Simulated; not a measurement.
# Si2Ru2Er, PBE +U: a self-consistent calculation at fixed positions

Program: an electronic-structure code (development build), plane waves with its own PAW datasets. The cell is strained, with displaced atoms. It was generated, and needn't be a real material.

## Input

Lengths are in Å, energies in eV and positions fractional. Keys for the starting density, mixing and convergence are left out.

```yaml
crystal:
  lattice:
    - [-0.053357, 4.134944, -0.016832]
    - [4.085963, -0.053357, -0.06543]
    - [2.096043, 2.061307, -5.043004]
  atoms:
    - { symbol: Si, position: [0.379568, 0.393808, 0.258871], spin: 0.0 }
    - { symbol: Si, position: [0.586382, 0.565658, 0.819374], spin: 0.0 }
    - { symbol: Ru, position: [0.829739, 0.251927, 0.450139], spin: 2.0 }
    - { symbol: Ru, position: [0.244304, 0.713165, 0.497631], spin: -2.0 }
    - { symbol: Er, position: [0.998629, 0.954313, 0.007724], spin: 3.0 }
kpoints:
  mp_grid: { grid: [5, 5, 4], shift: [0.0, 0.0, 0.0] }
magnetization:
  spin_polarized: true
scf:
  occupations: { method: tetrahedron }
hamiltonian:
  pseudopotentials: { kind: paw }
  xc: pbe
  hubbard:
    projectors: all-electron-ortho-atomic
    sites: [{ species: Er, l: f, u_eff: 6.81 }]
basis:
  ecutwfc: 420
```

## Result

- Free energy: -25117.4929 eV per cell, -5023.4986 eV per atom (its zero depends on the PAW datasets)
- Valence electrons: 62
- k-points at the start of the run: 51
- Spin: collinear
- Total spin moment of the cell: about 3.0 μB

Electrons near each atom are the smooth valence density's integral over a sphere (radii in Å: Si 1.40, Ru 1.40, Er 1.40). The spheres may overlap, only waves up to 11 Å⁻¹ are summed, and the values aren't ionic charges. The spin moments are the program's own, from other spheres that don't overlap.

| Atom | Electrons | Spin moment, μB |
|---|---|---|
| Si 1 | 4.62 | 0.00 |
| Si 2 | 3.56 | 0.00 |
| Ru 3 | 15.41 | -0.01 |
| Ru 4 | 15.34 | 0.00 |
| Er 5 | 19.82 | 3.02 |

Eigenvalues of the Hubbard occupation matrices (spin up; spin down):

- Er 5 4f: 1.00 1.00 1.00 1.00 1.00 1.00 1.00; 0.01 0.01 0.01 1.00 1.00 1.00 1.00

Long-wave Fourier components of the smooth valence density, as its integral over the cell times exp(-iG·r), in electrons:

| h k l | d, Å | Re | Im |
|---|---|---|---|
| 0 0 1 | 5.000 | -6.58 | -5.47 |
| 1 0 1 | 3.832 | 11.0 | -0.07 |
| 0 1 1 | 3.824 | 12.9 | 4.05 |
| 1 0 0 | 3.808 | 19.6 | -1.62 |
| 0 1 0 | 3.739 | 9.74 | 3.91 |
| 1 -1 0 | 2.944 | -2.02 | 2.46 |
| 1 1 1 | 2.868 | -2.64 | 2.64 |
| 0 1 2 | 2.624 | 16.2 | 3.43 |
| 1 0 2 | 2.606 | 13.0 | -1.40 |
| 1 0 -1 | 2.584 | 7.13 | 3.57 |
| 1 -1 -1 | 2.556 | 26.1 | -10.5 |
| 0 1 -1 | 2.542 | 16.7 | 4.04 |
| 1 1 2 | 2.519 | 28.0 | 5.71 |
| 1 -1 1 | 2.518 | 28.1 | -7.03 |

This state isn't known to be the ground state. An open f shell has many self-consistent states, and a run often ends in a higher one.
